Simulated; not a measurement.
# CaF5NPd, a composed functional: a self-consistent calculation at fixed positions

Program: an electronic-structure code (development build), plane waves with its own PAW datasets. The cell is a crystal's, with a point defect. It was generated, and needn't be a real material.

## Input

Lengths are in Å, energies in eV and positions fractional. Keys for the starting density, mixing and convergence are left out.

```yaml
crystal:
  lattice:
    - [2.74306, 4.68654, -0.009104]
    - [-2.426651, 4.503861, 0.111131]
    - [-2.644788, 1.495588, 5.111115]
  atoms:
    - { symbol: Ca, position: [0.498769, 0.005383, 0.500775] }
    - { symbol: F, position: [0.260737, 0.834328, 0.801219] }
    - { symbol: F, position: [0.896773, 0.450421, 0.794438] }
    - { symbol: "N", position: [0.636758, 0.125182, 0.770162] }
    - { symbol: F, position: [0.741906, 0.141262, 0.211483] }
    - { symbol: F, position: [0.103057, 0.548525, 0.198294] }
    - { symbol: F, position: [0.377685, 0.893371, 0.206442] }
    - { symbol: Pd, position: [0.976568, 0.015222, 0.992944] }
kpoints:
  mp_grid: { grid: [4, 5, 4], shift: [0.5, 0.0, 0.0] }
magnetization:
  spin_polarized: false
scf:
  occupations: { method: fermi_dirac }
  lower_state_search: "off"
hamiltonian:
  pseudopotentials: { kind: paw }
  xc:
    exchange: { pbe: { weight: 1.0, kappa: 0.763, mu: 0.2073 } }
    correlation: { pbe: { weight: 1.0, beta: 0.0576 } }
basis:
  ecutwfc: 420
```

## Result

- Free energy: -13199.5506 eV per cell, -1649.9438 eV per atom (its zero depends on the PAW datasets)
- Energy extrapolated to zero smearing: -13199.4209 eV per cell
- Valence electrons: 68
- k-points at the start of the run: 40
- Spin: not polarised

Electrons near each atom are the smooth valence density's integral over a sphere (radii in Å: Ca 1.40, F 0.96, N 1.02, Pd 1.40). The spheres may overlap, only waves up to 11 Å⁻¹ are summed, and the values aren't ionic charges.

| Atom | Electrons |
|---|---|
| Ca 1 | 8.67 |
| F 2 | 6.65 |
| F 3 | 6.80 |
| N 4 | 4.46 |
| F 5 | 6.69 |
| F 6 | 6.77 |
| F 7 | 6.65 |
| Pd 8 | 18.33 |

Long-wave Fourier components of the smooth valence density, as its integral over the cell times exp(-iG·r), in electrons:

| h k l | d, Å | Re | Im |
|---|---|---|---|
| 0 0 1 | 5.029 | 16.9 | -1.35 |
| 1 0 0 | 4.395 | 8.70 | 0.74 |
| 1 1 0 | 4.358 | 8.89 | -0.60 |
| 0 1 1 | 4.252 | 7.24 | -1.88 |
| 1 0 -1 | 4.003 | 23.7 | -1.64 |
| 1 1 1 | 3.962 | 27.5 | 1.52 |
| 0 1 0 | 3.697 | 22.1 | 0.09 |
| 0 1 2 | 2.929 | 13.4 | -2.09 |
| 1 0 1 | 2.884 | 15.3 | 2.54 |
| 1 1 -1 | 2.879 | 10.4 | -2.23 |
| 2 1 0 | 2.715 | 3.53 | 4.01 |
| 1 -1 -1 | 2.578 | 0.44 | 0.63 |
| 1 0 -2 | 2.564 | 4.22 | -0.28 |
| 1 2 1 | 2.552 | 1.56 | -1.82 |

This state isn't known to be the ground state.
